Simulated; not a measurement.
# Ta3Ga9, a composed functional: a self-consistent calculation at fixed positions

Program: an electronic-structure code (development build), plane waves with its own PAW datasets. The cell is a slab in vacuum. It was generated, and needn't be a real material.

## Input

Lengths are in Å, energies in eV and positions fractional. Keys for the starting density, mixing and convergence are left out.

```yaml
crystal:
  lattice:
    - [5.058785, 0.0, 0.0]
    - [1.572064, -3.492179, 0.0]
    - [0.0, 0.0, 26.28561974]
  atoms:
    - { symbol: Ta, position: [0.111217, 0.935287, 0.35812569] }
    - { symbol: Ta, position: [0.395104, 0.779505, 0.48520179] }
    - { symbol: Ta, position: [0.647674, 0.624171, 0.6126161] }
    - { symbol: Ga, position: [0.242438, 0.355059, 0.4192468] }
    - { symbol: Ga, position: [0.507102, 0.200149, 0.54889031] }
    - { symbol: Ga, position: [0.798476, 0.042117, 0.67662927] }
    - { symbol: Ga, position: [0.674908, 0.654016, 0.38979678] }
    - { symbol: Ga, position: [0.951259, 0.502509, 0.51607853] }
    - { symbol: Ga, position: [0.221869, 0.344771, 0.64460235] }
    - { symbol: Ga, position: [0.543383, 0.207769, 0.32337073] }
    - { symbol: Ga, position: [0.805662, 0.072749, 0.45035533] }
    - { symbol: Ga, position: [0.085305, 0.907534, 0.5831505] }
kpoints:
  mp_grid: { grid: [4, 5, 1], shift: [0.0, 0.5, 0.0] }
magnetization:
  spin_polarized: false
scf:
  occupations: { method: methfessel_paxton, width: 0.0385 }
  lower_state_search: "off"
hamiltonian:
  pseudopotentials: { kind: paw }
  xc: { exchange: r2scan, correlation: pbesol }
efield:
  axis: 3
  dipole_correction: true
  amplitude: 0.131
basis:
  ecutwfc: 500
```

## Result

- Free energy: -64025.6001 eV per cell, -5335.4667 eV per atom (its zero depends on the PAW datasets)
- Energy extrapolated to zero smearing: -64025.6002 eV per cell
- Valence electrons: 156
- k-points at the start of the run: 11
- Spin: not polarised

Electrons near each atom are the smooth valence density's integral over a sphere (radii in Å: Ta 1.40, Ga 1.40). The spheres may overlap, only waves up to 11 Å⁻¹ are summed, and the values aren't ionic charges.

| Atom | Electrons |
|---|---|
| Ta 1 | 11.08 |
| Ta 2 | 11.32 |
| Ta 3 | 11.29 |
| Ga 4 | 12.50 |
| Ga 5 | 12.48 |
| Ga 6 | 12.00 |
| Ga 7 | 12.40 |
| Ga 8 | 12.34 |
| Ga 9 | 12.13 |
| Ga 10 | 12.00 |
| Ga 11 | 12.40 |
| Ga 12 | 12.40 |

Long-wave Fourier components of the smooth valence density, as its integral over the cell times exp(-iG·r), in electrons:

| h k l | d, Å | Re | Im |
|---|---|---|---|
| 0 0 1 | 26.286 | -120 | 0.48 |
| 0 0 2 | 13.143 | 41.6 | -0.30 |
| 0 0 3 | 8.762 | 19.7 | -0.70 |
| 0 0 4 | 6.571 | -30.7 | 1.74 |
| 0 0 5 | 5.257 | 7.45 | -1.51 |
| 1 0 0 | 4.613 | -3.15 | 5.64 |
| 1 0 1 | 4.543 | -0.93 | 7.24 |
| 1 0 -1 | 4.543 | 3.00 | -11.5 |
| 0 0 6 | 4.381 | 11.9 | -0.71 |
| 1 0 2 | 4.353 | 2.24 | -11.2 |
| 1 0 -2 | 4.353 | 2.94 | 4.31 |
| 1 0 3 | 4.082 | 2.12 | 0.11 |
| 1 0 -3 | 4.082 | -8.07 | 5.84 |
| 1 0 4 | 3.776 | -6.77 | 13.9 |

This state isn't known to be the ground state.
